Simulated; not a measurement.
# FeCo, PBE: a self-consistent calculation at fixed positions

Program: an electronic-structure code (development build), plane waves with its own PAW datasets. The cell is a known structure type with other elements put in, at an estimated volume. It was generated, and needn't be a real material.

## Input

Lengths are in Å, energies in eV and positions fractional. Keys for the starting density, mixing and convergence are left out.

```yaml
crystal:
  lattice:
    - [2.8800329, 0.0, 0.0]
    - [0.0, 2.8800329, 0.0]
    - [0.0, 0.0, 2.8800329]
  atoms:
    - { symbol: Fe, position: [0.0, 0.0, 0.0], spin: 2.88, spin_axis: [0.0, 0.0, 1.0] }
    - { symbol: Co, position: [0.5, 0.5, 0.5], spin: 2.16, spin_axis: [0.51094, 0.0, -0.85961] }
kpoints:
  mp_grid: { grid: [6, 6, 6], shift: [0.5, 0.5, 0.5] }
magnetization:
  noncollinear: true
  spin_orbit: false
scf:
  occupations: { method: cold, width: 0.293 }
hamiltonian:
  pseudopotentials: { kind: paw }
  xc: pbe
basis:
  ecutwfc: 420
```

## Result

The moments were held by a constraint that the input above leaves out: spin_locking {"lock_directions": true}.

- Free energy: -9605.5925 eV per cell, -4802.7962 eV per atom (its zero depends on the PAW datasets)
- Energy extrapolated to zero smearing: -9605.5937 eV per cell
- Valence electrons: 33
- k-points at the start of the run: 10
- Spin: spinor wavefunctions
- Total spin moment of the cell: about (0.7, 0.0, -0.4) μB

Electrons near each atom are the smooth valence density's integral over a sphere (radii in Å: Fe 1.40, Co 1.39). The spheres may overlap, only waves up to 11 Å⁻¹ are summed, and the values aren't ionic charges. The spin moments are the program's own, under a smooth weight round each atom that overlaps its neighbours', so an atom can show some of a neighbour's spin and they needn't add up to the total.

| Atom | Electrons | Spin moment (x, y, z), μB |
|---|---|---|
| Fe 1 | 15.75 | 0.01, 0.00, 0.83 |
| Co 2 | 16.70 | 0.72, 0.00, -1.20 |

Long-wave Fourier components of the smooth valence density, as its integral over the cell times exp(-iG·r), in electrons:

| h k l | d, Å | Re | Im |
|---|---|---|---|
| 0 0 1 | 2.880 | -1.14 | 0.00 |
| 0 1 0 | 2.880 | -1.14 | 0.00 |
| 1 0 0 | 2.880 | -1.14 | 0.00 |
| 0 1 1 | 2.037 | 18.1 | 0.00 |
| 0 1 -1 | 2.037 | 18.1 | 0.00 |
| 1 0 1 | 2.037 | 18.1 | 0.00 |
| 1 0 -1 | 2.037 | 18.1 | 0.00 |
| 1 1 0 | 2.037 | 18.1 | 0.00 |
| 1 -1 0 | 2.037 | 18.1 | 0.00 |
| 1 1 1 | 1.663 | -1.17 | 0.00 |
| 1 1 -1 | 1.663 | -1.17 | 0.00 |
| 1 -1 1 | 1.663 | -1.17 | 0.00 |
| 1 -1 -1 | 1.663 | -1.17 | 0.00 |
| 0 0 2 | 1.440 | 12.3 | 0.00 |
